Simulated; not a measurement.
# Bi2O4ClEr, PBE: a self-consistent calculation at fixed positions

Program: an electronic-structure code (development build), plane waves with its own PAW datasets. The cell is a known structure type with other elements put in, at an estimated volume. It was generated, and needn't be a real material.

## Input

Lengths are in Å, energies in eV and positions fractional. Keys for the starting density, mixing and convergence are left out.

```yaml
crystal:
  lattice:
    - [3.866144, 0.0, 0.0]
    - [0.0, 3.866144, 0.0]
    - [0.0, 0.0, 9.157026]
  atoms:
    - { symbol: Bi, position: [0.5, 0.5, 0.7285] }
    - { symbol: Bi, position: [0.5, 0.5, 0.2715] }
    - { symbol: O, position: [0.5, 0.0, 0.85] }
    - { symbol: O, position: [0.0, 0.5, 0.85] }
    - { symbol: O, position: [0.5, 0.0, 0.15] }
    - { symbol: O, position: [0.0, 0.5, 0.15] }
    - { symbol: Cl, position: [0.0, 0.0, 0.5] }
    - { symbol: Er, position: [0.0, 0.0, 0.0] }
kpoints:
  mp_grid: { grid: [5, 5, 2], shift: [0.5, 0.5, 0.5] }
magnetization:
  spin_polarized: false
scf:
  occupations: { method: cold, width: 0.2269 }
  lower_state_search: "off"
hamiltonian:
  pseudopotentials: { kind: paw }
  xc: pbe
basis:
  ecutwfc: 420
```

## Result

- Free energy: -40232.8848 eV per cell, -5029.1106 eV per atom (its zero depends on the PAW datasets)
- Energy extrapolated to zero smearing: -40232.8861 eV per cell
- Valence electrons: 83
- k-points at the start of the run: 6
- Spin: not polarised

Electrons near each atom are the smooth valence density's integral over a sphere (radii in Å: Bi 1.40, O 0.95, Cl 1.28, Er 1.40). The spheres may overlap, only waves up to 11 Å⁻¹ are summed, and the values aren't ionic charges.

| Atom | Electrons |
|---|---|
| Bi 1 | 12.74 |
| Bi 2 | 12.74 |
| O 3 | 5.69 |
| O 4 | 5.69 |
| O 5 | 5.69 |
| O 6 | 5.69 |
| Cl 7 | 6.18 |
| Er 8 | 20.02 |

Long-wave Fourier components of the smooth valence density, as its integral over the cell times exp(-iG·r), in electrons:

| h k l | d, Å | Re | Im |
|---|---|---|---|
| 0 0 1 | 9.157 | 24.2 | 0.00 |
| 0 0 2 | 4.579 | -4.45 | 0.00 |
| 0 1 0 | 3.866 | 1.94 | 0.00 |
| 1 0 0 | 3.866 | 1.94 | 0.00 |
| 0 1 1 | 3.562 | 14.3 | 0.00 |
| 0 1 -1 | 3.562 | 14.3 | 0.00 |
| 1 0 1 | 3.562 | 14.3 | 0.00 |
| 1 0 -1 | 3.562 | 14.3 | 0.00 |
| 0 1 2 | 2.954 | 32.7 | 0.00 |
| 0 1 -2 | 2.954 | 32.7 | 0.00 |
| 1 0 2 | 2.954 | 32.7 | 0.00 |
| 1 0 -2 | 2.954 | 32.7 | 0.00 |
| 1 1 0 | 2.734 | 13.8 | 0.00 |
| 1 -1 0 | 2.734 | 13.8 | 0.00 |

This state isn't known to be the ground state.
